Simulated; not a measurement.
# Sn4Si4, ωPBEh: a self-consistent calculation at fixed positions

Program: an electronic-structure code (development build), plane waves with its own PAW datasets. The cell is a known structure type with other elements put in, at an estimated volume. It was generated, and needn't be a real material.

## Input

Lengths are in Å, energies in eV and positions fractional. Keys for the starting density, mixing and convergence are left out.

```yaml
crystal:
  lattice:
    - [5.612549, 0.0, 0.0]
    - [0.060735, 5.612219, 0.0]
    - [0.060735, 0.060076, 5.611898]
  atoms:
    - { symbol: Sn, position: [0.0, 0.0, 0.0] }
    - { symbol: Sn, position: [0.5, 0.5, 0.0] }
    - { symbol: Sn, position: [0.0, 0.5, 0.5] }
    - { symbol: Sn, position: [0.5, 0.0, 0.5] }
    - { symbol: Si, position: [0.5, 0.5, 0.5] }
    - { symbol: Si, position: [0.0, 0.0, 0.5] }
    - { symbol: Si, position: [0.5, 0.0, 0.0] }
    - { symbol: Si, position: [0.0, 0.5, 0.0] }
kpoints:
  mp_grid: { grid: [2, 2, 2], shift: [0, 0, 0] }
magnetization:
  spin_polarized: false
scf:
  occupations: { method: fermi_dirac }
hamiltonian:
  pseudopotentials: { kind: paw }
  xc: wpbeh
basis:
  ecutwfc: 420
```

## Result

The hybrid ran on the mesh above. Its free energy and density were then corrected to a 3×3×3 mesh, by adding the change that a PBE run showed between the two meshes.

- Free energy: -26644.5652 eV per cell, -3330.5707 eV per atom (its zero depends on the PAW datasets)
- Valence electrons: 72
- k-points at the start of the run: 4
- Spin: not polarised

Electrons near each atom are the smooth valence density's integral over a sphere (radii in Å: Sn 1.40, Si 1.40). The spheres may overlap, only waves up to 11 Å⁻¹ are summed, and the values aren't ionic charges.

| Atom | Electrons |
|---|---|
| Sn 1 | 12.25 |
| Sn 2 | 12.25 |
| Sn 3 | 12.25 |
| Sn 4 | 12.25 |
| Si 5 | 3.16 |
| Si 6 | 3.16 |
| Si 7 | 3.16 |
| Si 8 | 3.16 |

Long-wave Fourier components of the smooth valence density, as its integral over the cell times exp(-iG·r), in electrons:

| h k l | d, Å | Re | Im |
|---|---|---|---|
| 1 1 1 | 3.275 | 29.6 | 0.00 |
| 1 1 -1 | 3.228 | 29.5 | 0.00 |
| 1 -1 1 | 3.228 | 29.5 | 0.00 |
| 1 -1 -1 | 3.228 | 29.5 | 0.00 |
| 0 2 0 | 2.806 | 33.9 | 0.00 |
| 2 0 0 | 2.806 | 33.9 | 0.00 |
| 0 0 2 | 2.806 | 33.9 | 0.00 |
| 0 2 2 | 1.995 | 20.7 | 0.00 |
| 2 2 0 | 1.995 | 20.7 | 0.00 |
| 2 0 2 | 1.995 | 20.7 | 0.00 |
| 2 -2 0 | 1.974 | 20.4 | 0.00 |
| 0 2 -2 | 1.974 | 20.4 | 0.00 |
| 2 0 -2 | 1.974 | 20.4 | 0.00 |

This state isn't known to be the ground state.
